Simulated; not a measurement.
# Eu2Rh2Al8C4, a composed functional: a self-consistent calculation at fixed positions

Program: an electronic-structure code (development build), plane waves with its own PAW datasets. The cell is a slab in vacuum. It was generated, and needn't be a real material.

## Input

Lengths are in Å, energies in eV and positions fractional. Keys for the starting density, mixing and convergence are left out.

```yaml
crystal:
  lattice:
    - [4.059247, 0.0, 0.0]
    - [0.000578, 4.045565, 0.0]
    - [0.0, 0.0, 28.092684]
  atoms:
    - { symbol: Eu, position: [0.003099, 0.991062, 0.015964] }
    - { symbol: Eu, position: [0.976976, 0.006694, 0.309118] }
    - { symbol: Rh, position: [0.002013, 0.995676, 0.162975] }
    - { symbol: Rh, position: [0.99624, 0.991545, 0.448668] }
    - { symbol: Al, position: [0.976251, 0.482083, 0.212371] }
    - { symbol: Al, position: [0.999975, 0.502019, 0.49066] }
    - { symbol: Al, position: [0.476767, 0.988848, 0.208249] }
    - { symbol: Al, position: [0.474173, 0.010705, 0.494869] }
    - { symbol: Al, position: [0.984912, 0.477722, 0.116726] }
    - { symbol: Al, position: [0.938683, 0.473504, 0.399539] }
    - { symbol: Al, position: [0.483505, 0.001758, 0.117985] }
    - { symbol: Al, position: [0.482377, 0.017139, 0.398981] }
    - { symbol: C, position: [0.544949, 0.4982, 0.258809] }
    - { symbol: C, position: [0.472673, 0.519585, 0.549934] }
    - { symbol: C, position: [0.514514, 0.488428, 0.058608] }
    - { symbol: C, position: [0.47386, 0.510974, 0.34573] }
kpoints:
  mp_grid: { grid: [5, 5, 1], shift: [0.0, 0.5, 0.0] }
magnetization:
  spin_polarized: false
scf:
  occupations: { method: fermi_dirac }
  lower_state_search: "off"
hamiltonian:
  pseudopotentials: { kind: paw }
  xc: { exchange: { rpw86: 0.89, b88: 0.11 }, correlation: pbe }
basis:
  ecutwfc: 420
```

## Result

- Free energy: -35914.2295 eV per cell, -2244.6393 eV per atom (its zero depends on the PAW datasets)
- Energy extrapolated to zero smearing: -35913.6910 eV per cell
- Valence electrons: 108
- k-points at the start of the run: 13
- Spin: not polarised

Electrons near each atom are the smooth valence density's integral over a sphere (radii in Å: Eu 1.40, Rh 1.40, Al 1.40, C 1.06). The spheres may overlap, only waves up to 11 Å⁻¹ are summed, and the values aren't ionic charges.

| Atom | Electrons |
|---|---|
| Eu 1 | 14.64 |
| Eu 2 | 14.67 |
| Rh 3 | 16.97 |
| Rh 4 | 16.94 |
| Al 5 | 2.37 |
| Al 6 | 2.40 |
| Al 7 | 2.42 |
| Al 8 | 2.28 |
| Al 9 | 2.31 |
| Al 10 | 2.35 |
| Al 11 | 2.37 |
| Al 12 | 2.31 |
| C 13 | 3.38 |
| C 14 | 3.12 |
| C 15 | 3.29 |
| C 16 | 3.32 |

Long-wave Fourier components of the smooth valence density, as its integral over the cell times exp(-iG·r), in electrons:

| h k l | d, Å | Re | Im |
|---|---|---|---|
| 0 0 1 | 28.093 | -4.01 | -58.0 |
| 0 0 2 | 14.046 | 13.2 | -0.35 |
| 0 0 3 | 9.364 | -2.16 | -15.5 |
| 0 0 4 | 7.023 | 11.3 | 2.69 |
| 0 0 5 | 5.619 | 3.56 | -4.01 |
| 0 0 6 | 4.682 | 23.7 | 10.6 |
| 1 0 0 | 4.059 | 38.1 | 1.89 |
| 0 1 0 | 4.046 | 38.0 | 0.87 |
| 1 0 1 | 4.018 | 6.01 | -22.3 |
| 1 0 -1 | 4.018 | 1.20 | 21.6 |
| 0 0 7 | 4.013 | 26.7 | -33.2 |
| 0 1 1 | 4.004 | 3.29 | -22.0 |
| 0 1 -1 | 4.004 | 3.93 | 21.8 |
| 1 0 2 | 3.900 | 5.00 | 0.31 |

This state isn't known to be the ground state.
